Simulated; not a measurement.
# Pd4Bi4La4, r2SCAN: a self-consistent calculation at fixed positions

Program: an electronic-structure code (development build), plane waves with its own PAW datasets. The cell is a known structure type with other elements put in, at an estimated volume. It was generated, and needn't be a real material.

## Input

Lengths are in Å, energies in eV and positions fractional. Keys for the starting density, mixing and convergence are left out.

```yaml
crystal:
  lattice:
    - [7.652497, 0.0, 0.0]
    - [0.0, 4.570611, 0.0]
    - [0.0, 0.0, 8.732693]
  atoms:
    - { symbol: Pd, position: [0.1417, 0.25, 0.0623] }
    - { symbol: Pd, position: [0.3583, 0.75, 0.5623] }
    - { symbol: Pd, position: [0.6417, 0.25, 0.4377] }
    - { symbol: Pd, position: [0.8583, 0.75, 0.9377] }
    - { symbol: Bi, position: [0.2717, 0.25, 0.3741] }
    - { symbol: Bi, position: [0.2283, 0.75, 0.8741] }
    - { symbol: Bi, position: [0.7717, 0.25, 0.1259] }
    - { symbol: Bi, position: [0.7283, 0.75, 0.6259] }
    - { symbol: La, position: [0.0348, 0.25, 0.6771] }
    - { symbol: La, position: [0.4652, 0.75, 0.1771] }
    - { symbol: La, position: [0.5348, 0.25, 0.8229] }
    - { symbol: La, position: [0.9652, 0.75, 0.3229] }
kpoints:
  mp_grid: { grid: [3, 4, 2], shift: [0.0, 0.0, 0.0] }
magnetization:
  spin_polarized: false
scf:
  occupations: { method: gaussian, width: 0.0442 }
  lower_state_search: "off"
hamiltonian:
  pseudopotentials: { kind: paw }
  xc: r2scan
basis:
  ecutwfc: 500
```

## Result

- Free energy: -102656.7089 eV per cell, -8554.7257 eV per atom (its zero depends on the PAW datasets)
- Energy extrapolated to zero smearing: -102656.7064 eV per cell
- Valence electrons: 176
- k-points at the start of the run: 12
- Spin: not polarised

Electrons near each atom are the smooth valence density's integral over a sphere (radii in Å: Pd 1.40, Bi 1.40, La 1.40). The spheres may overlap, only waves up to 11 Å⁻¹ are summed, and the values aren't ionic charges.

| Atom | Electrons |
|---|---|
| Pd 1 | 17.24 |
| Pd 2 | 17.24 |
| Pd 3 | 17.24 |
| Pd 4 | 17.24 |
| Bi 5 | 13.09 |
| Bi 6 | 13.09 |
| Bi 7 | 13.09 |
| Bi 8 | 13.09 |
| La 9 | 8.21 |
| La 10 | 8.21 |
| La 11 | 8.21 |
| La 12 | 8.21 |

Long-wave Fourier components of the smooth valence density, as the integral over the cell of the density times exp(-iG·r), in electrons:

| h k l | d, Å | Re | Im |
|---|---|---|---|
| 1 0 1 | 5.755 | 27.9 | 0.00 |
| 1 0 -1 | 5.755 | 27.9 | 0.00 |
| 0 0 2 | 4.366 | 25.2 | 0.00 |
| 0 1 1 | 4.050 | -29.6 | 0.00 |
| 0 1 -1 | 4.050 | 29.6 | 0.00 |
| 2 0 0 | 3.826 | -29.4 | 0.00 |
| 1 0 2 | 3.792 | 5.33 | 0.00 |
| 1 0 -2 | 3.792 | -5.33 | 0.00 |
| 1 1 1 | 3.579 | -9.86 | 0.00 |
| 1 1 -1 | 3.579 | -9.86 | 0.00 |
| 1 -1 1 | 3.579 | 9.86 | 0.00 |
| 1 -1 -1 | 3.579 | 9.86 | 0.00 |
| 2 0 1 | 3.505 | -4.69 | 0.00 |
| 2 0 -1 | 3.505 | 4.69 | 0.00 |

This state isn't known to be the ground state.
